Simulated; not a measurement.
# Mn6P3, r2SCAN: a self-consistent calculation at fixed positions

Program: an electronic-structure code (development build), plane waves with its own PAW datasets. The cell matches entry 1537680 of the Crystallography Open Database, at 1.017 times its volume per atom.

## Input

Lengths are in Å, energies in eV and positions fractional. Keys for the starting density, mixing and convergence are left out.

```yaml
crystal:
  lattice:
    - [6.116869, 0.0, 0.0]
    - [-3.058434, 5.297367, 0.0]
    - [0.0, 0.0, 3.476819]
  atoms:
    - { symbol: Mn, position: [0.74, 0.0, 0.0] }
    - { symbol: Mn, position: [0.0, 0.74, 0.0] }
    - { symbol: Mn, position: [0.26, 0.26, 0.0] }
    - { symbol: P, position: [0.3333, 0.6667, 0.125] }
    - { symbol: P, position: [0.6667, 0.3333, 0.875] }
    - { symbol: Mn, position: [0.4, 0.0, 0.5] }
    - { symbol: Mn, position: [0.0, 0.4, 0.5] }
    - { symbol: Mn, position: [0.6, 0.6, 0.5] }
    - { symbol: P, position: [0.0, 0.0, 0.5] }
kpoints:
  mp_grid: { grid: [4, 4, 5], shift: [0.0, 0.0, 0.0] }
magnetization:
  spin_polarized: false
scf:
  occupations: { method: cold, width: 0.1611 }
  lower_state_search: "off"
hamiltonian:
  pseudopotentials: { kind: paw }
  xc: r2scan
basis:
  ecutwfc: 500
```

## Result

- Free energy: -25699.3582 eV per cell, -2855.4842 eV per atom (its zero depends on the PAW datasets)
- Energy extrapolated to zero smearing: -25699.3627 eV per cell
- Valence electrons: 105
- k-points at the start of the run: 27
- Spin: not polarised

Electrons near each atom are the smooth valence density's integral over a sphere (radii in Å: Mn 1.40, P 1.39). The spheres may overlap, only waves up to 11 Å⁻¹ are summed, and the values aren't ionic charges.

| Atom | Electrons |
|---|---|
| Mn 1 | 14.97 |
| Mn 2 | 14.97 |
| Mn 3 | 14.97 |
| P 4 | 5.20 |
| P 5 | 5.20 |
| Mn 6 | 14.75 |
| Mn 7 | 14.75 |
| Mn 8 | 14.75 |
| P 9 | 5.29 |

Long-wave Fourier components of the smooth valence density, as its integral over the cell times exp(-iG·r), in electrons:

| h k l | d, Å | Re | Im |
|---|---|---|---|
| 1 0 0 | 5.297 | 3.39 | 0.00 |
| 0 1 0 | 5.297 | 3.39 | 0.00 |
| 1 -1 0 | 5.297 | 3.39 | 0.00 |
| 0 0 1 | 3.477 | 1.06 | 0.00 |
| 1 1 0 | 3.058 | -20.1 | -0.01 |
| 2 -1 0 | 3.058 | -20.1 | 0.01 |
| 1 -2 0 | 3.058 | -20.1 | -0.01 |
| 1 0 1 | 2.907 | 10.4 | 0.00 |
| 1 0 -1 | 2.907 | 14.5 | 0.00 |
| 0 1 1 | 2.907 | 14.5 | 0.00 |
| 0 1 -1 | 2.907 | 10.4 | 0.00 |
| 1 -1 1 | 2.907 | 14.5 | 0.00 |
| 1 -1 -1 | 2.907 | 10.4 | 0.00 |
| 2 0 0 | 2.649 | 6.01 | 0.00 |

This state isn't known to be the ground state.
